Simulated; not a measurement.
# Ti3PtSn2, r2SCAN: a self-consistent calculation at fixed positions

Program: an electronic-structure code (development build), plane waves with its own PAW datasets. The cell is a crystal's, with a point defect. It was generated, and needn't be a real material.

## Input

Lengths are in Å, energies in eV and positions fractional. Keys for the starting density, mixing and convergence are left out.

```yaml
crystal:
  lattice:
    - [4.775573, 0.06604, -0.009432]
    - [-2.330594, 3.980303, 0.020206]
    - [-0.011555, 0.021911, 5.849179]
  atoms:
    - { symbol: Ti, position: [0.347858, 0.635291, 0.736416] }
    - { symbol: Pt, position: [0.697654, 0.347835, 0.24719] }
    - { symbol: Sn, position: [0.381189, 0.70264, 0.27722] }
    - { symbol: Sn, position: [0.628248, 0.291674, 0.705077] }
    - { symbol: Ti, position: [0.030654, 0.0319, 0.017756] }
    - { symbol: Ti, position: [0.018761, 0.979142, 0.542055] }
kpoints:
  mp_grid: { grid: [4, 5, 3], shift: [0.0, 0.5, 0.5] }
magnetization:
  spin_polarized: false
scf:
  occupations: { method: fermi_dirac, width: 0.0181 }
  lower_state_search: "off"
hamiltonian:
  pseudopotentials: { kind: paw }
  xc: r2scan
basis:
  ecutwfc: 500
```

## Result

- Free energy: -32128.3350 eV per cell, -5354.7225 eV per atom (its zero depends on the PAW datasets)
- Energy extrapolated to zero smearing: -32128.3293 eV per cell
- Valence electrons: 82
- k-points at the start of the run: 31
- Spin: not polarised

Electrons near each atom are the smooth valence density's integral over a sphere (radii in Å: Ti 1.40, Pt 1.40, Sn 1.40). The spheres may overlap, only waves up to 11 Å⁻¹ are summed, and the values aren't ionic charges.

| Atom | Electrons |
|---|---|
| Ti 1 | 11.04 |
| Pt 2 | 17.07 |
| Sn 3 | 12.49 |
| Sn 4 | 12.58 |
| Ti 5 | 10.65 |
| Ti 6 | 10.88 |

Long-wave Fourier components of the smooth valence density, as its integral over the cell times exp(-iG·r), in electrons:

| h k l | d, Å | Re | Im |
|---|---|---|---|
| 0 0 1 | 5.849 | -5.69 | -4.03 |
| 1 0 0 | 4.154 | -6.55 | 3.26 |
| 1 -1 0 | 4.053 | -2.15 | -3.99 |
| 0 1 0 | 4.012 | -1.75 | -5.07 |
| 1 0 1 | 3.388 | 9.07 | 0.50 |
| 1 0 -1 | 3.386 | -2.46 | -1.64 |
| 1 -1 -1 | 3.343 | 3.97 | -3.94 |
| 0 1 1 | 3.320 | 2.04 | 0.94 |
| 1 -1 1 | 3.320 | 0.81 | 7.58 |
| 0 1 -1 | 3.297 | 0.94 | -5.60 |
| 0 0 2 | 2.925 | -19.1 | -8.47 |
| 1 0 2 | 2.392 | 27.8 | -7.37 |
| 1 0 -2 | 2.391 | 22.2 | -1.99 |
| 2 -1 0 | 2.387 | 37.2 | -8.82 |

This state isn't known to be the ground state.
